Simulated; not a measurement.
# In4Au2Os2, a composed functional: a self-consistent calculation at fixed positions

Program: an electronic-structure code (development build), plane waves with its own PAW datasets. The cell is a known structure type with other elements put in, at an estimated volume. It was generated, and needn't be a real material.

## Input

Lengths are in Å, energies in eV and positions fractional. Keys for the starting density, mixing and convergence are left out.

```yaml
crystal:
  lattice:
    - [4.319002, 0.0, 0.0]
    - [2.159501, -5.100039, 0.0]
    - [0.0, 0.0, -6.952292]
  atoms:
    - { symbol: In, position: [0.36364, 0.27272, 0.94763] }
    - { symbol: In, position: [0.63636, 0.72728, 0.44763] }
    - { symbol: In, position: [0.63636, 0.72728, 0.05237] }
    - { symbol: In, position: [0.36364, 0.27272, 0.55237] }
    - { symbol: Au, position: [0.78946, 0.42108, 0.75] }
    - { symbol: Au, position: [0.21054, 0.57892, 0.25] }
    - { symbol: Os, position: [0.07593, 0.84814, 0.75] }
    - { symbol: Os, position: [0.92407, 0.15186, 0.25] }
kpoints:
  mp_grid: { grid: [3, 2, 2], shift: [0, 0, 0] }
magnetization:
  spin_polarized: false
scf:
  occupations: { method: fermi_dirac, width: 0.0116 }
hamiltonian:
  pseudopotentials: { kind: paw }
  xc:
    exchange: pbe
    correlation: pbe
    exx: [{ coeff: 0.375, omega: 0.88 }, { coeff: 0.069 }]
basis:
  ecutwfc: 420
```

## Result

The hybrid ran on the mesh above. Its free energy and density were then corrected to a 5×4×3 mesh, by adding the change that a PBE run showed between the two meshes.

- Free energy: -71483.0906 eV per cell, -8935.3863 eV per atom (its zero depends on the PAW datasets)
- Valence electrons: 122
- k-points at the start of the run: 8
- Spin: not polarised

Electrons near each atom are the smooth valence density's integral over a sphere (radii in Å: In 1.40, Au 1.40, Os 1.40). The spheres may overlap, only waves up to 11 Å⁻¹ are summed, and the values aren't ionic charges.

| Atom | Electrons |
|---|---|
| In 1 | 11.63 |
| In 2 | 11.63 |
| In 3 | 11.63 |
| In 4 | 11.63 |
| Au 5 | 18.18 |
| Au 6 | 18.18 |
| Os 7 | 14.45 |
| Os 8 | 14.45 |

Long-wave Fourier components of the smooth valence density, as its integral over the cell times exp(-iG·r), in electrons:

| h k l | d, Å | Re | Im |
|---|---|---|---|
| 0 1 0 | 5.100 | -18.8 | 0.00 |
| 0 1 1 | 4.112 | 6.68 | 0.00 |
| 0 1 -1 | 4.112 | -6.68 | 0.00 |
| 1 0 0 | 3.977 | 3.13 | 0.00 |
| 1 1 0 | 3.977 | 3.14 | 0.00 |
| 0 0 2 | 3.476 | -20.4 | 0.00 |
| 1 0 1 | 3.452 | -7.64 | 0.00 |
| 1 0 -1 | 3.452 | 7.64 | 0.00 |
| 1 1 1 | 3.452 | 7.64 | 0.00 |
| 1 1 -1 | 3.452 | -7.64 | 0.00 |
| 0 1 2 | 2.872 | 6.51 | 0.00 |
| 0 1 -2 | 2.872 | 6.51 | 0.00 |
| 1 2 0 | 2.671 | 10.7 | 0.00 |
| 1 -1 0 | 2.671 | 10.7 | 0.00 |

This state isn't known to be the ground state.
